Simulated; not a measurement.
# NAlOCH5F, a composed functional: a self-consistent calculation at fixed positions

Program: an electronic-structure code (development build), plane waves with its own PAW datasets. The system is an isolated atom, molecule or cluster in a periodic box.

## Input

Lengths are in Å, energies in eV and positions fractional. Keys for the starting density, mixing and convergence are left out.

```yaml
crystal:
  lattice:
    - [13.76736, 0.0, 0.0]
    - [0.0, 15.368599, 0.0]
    - [0.0, 0.0, 12.624911]
  atoms:
    - { symbol: "N", position: [0.592330615, 0.610227976, 0.504311326] }
    - { symbol: Al, position: [0.447593133, 0.589846073, 0.513330627] }
    - { symbol: O, position: [0.405228865, 0.479154245, 0.54026668] }
    - { symbol: C, position: [0.476834868, 0.413141929, 0.503222841] }
    - { symbol: H, position: [0.613198582, 0.616066082, 0.58764447] }
    - { symbol: H, position: [0.621862725, 0.557636068, 0.478727353] }
    - { symbol: H, position: [0.378137275, 0.661260479, 0.489984741] }
    - { symbol: F, position: [0.435864512, 0.338739521, 0.521481359] }
    - { symbol: H, position: [0.539178011, 0.42199502, 0.533231543] }
    - { symbol: H, position: [0.483202664, 0.423013019, 0.41235553] }
kpoints:
  mp_grid: { grid: [1, 1, 1], shift: [0.0, 0.0, 0.0] }
magnetization:
  spin_polarized: false
scf:
  occupations: { method: gaussian, width: 0.0362 }
  lower_state_search: "off"
hamiltonian:
  pseudopotentials: { kind: paw }
  xc: { exchange: slater, correlation: pbe }
basis:
  ecutwfc: 420
```

## Result

- Free energy: -2508.8066 eV per cell, -250.8807 eV per atom (its zero depends on the PAW datasets)
- Energy extrapolated to zero smearing: -2508.8066 eV per cell
- Valence electrons: 30
- k-points at the start of the run: 1
- Spin: not polarised

Electrons near each atom are the smooth valence density's integral over a sphere (radii in Å: N 1.02, Al 1.40, O 0.95, C 1.06, H 0.66, F 0.96). The spheres may overlap, only waves up to 11 Å⁻¹ are summed, and the values aren't ionic charges.

| Atom | Electrons |
|---|---|
| N 1 | 5.18 |
| Al 2 | 2.66 |
| O 3 | 5.72 |
| C 4 | 5.27 |
| H 5 | 0.81 |
| H 6 | 1.06 |
| H 7 | 0.68 |
| F 8 | 6.89 |
| H 9 | 1.08 |
| H 10 | 0.80 |

Long-wave Fourier components of the smooth valence density, as its integral over the cell times exp(-iG·r), in electrons:

| h k l | d, Å | Re | Im |
|---|---|---|---|
| 0 1 0 | 15.369 | -22.9 | -3.16 |
| 1 0 0 | 13.767 | -25.8 | -4.12 |
| 0 0 1 | 12.625 | -28.6 | 2.84 |
| 1 1 0 | 10.255 | 15.2 | 6.70 |
| 1 -1 0 | 10.255 | 24.0 | -0.57 |
| 0 1 1 | 9.755 | 22.3 | 0.84 |
| 0 1 -1 | 9.755 | 21.2 | 5.38 |
| 1 0 1 | 9.305 | 25.5 | 1.57 |
| 1 0 -1 | 9.305 | 23.7 | 6.30 |
| 1 1 1 | 7.960 | -15.7 | -5.17 |
| 1 1 -1 | 7.960 | -13.1 | -7.74 |
| 1 -1 1 | 7.960 | -23.2 | 3.08 |
| 1 -1 -1 | 7.960 | -22.6 | -1.80 |
| 0 2 0 | 7.684 | 7.37 | 3.28 |

This state isn't known to be the ground state.
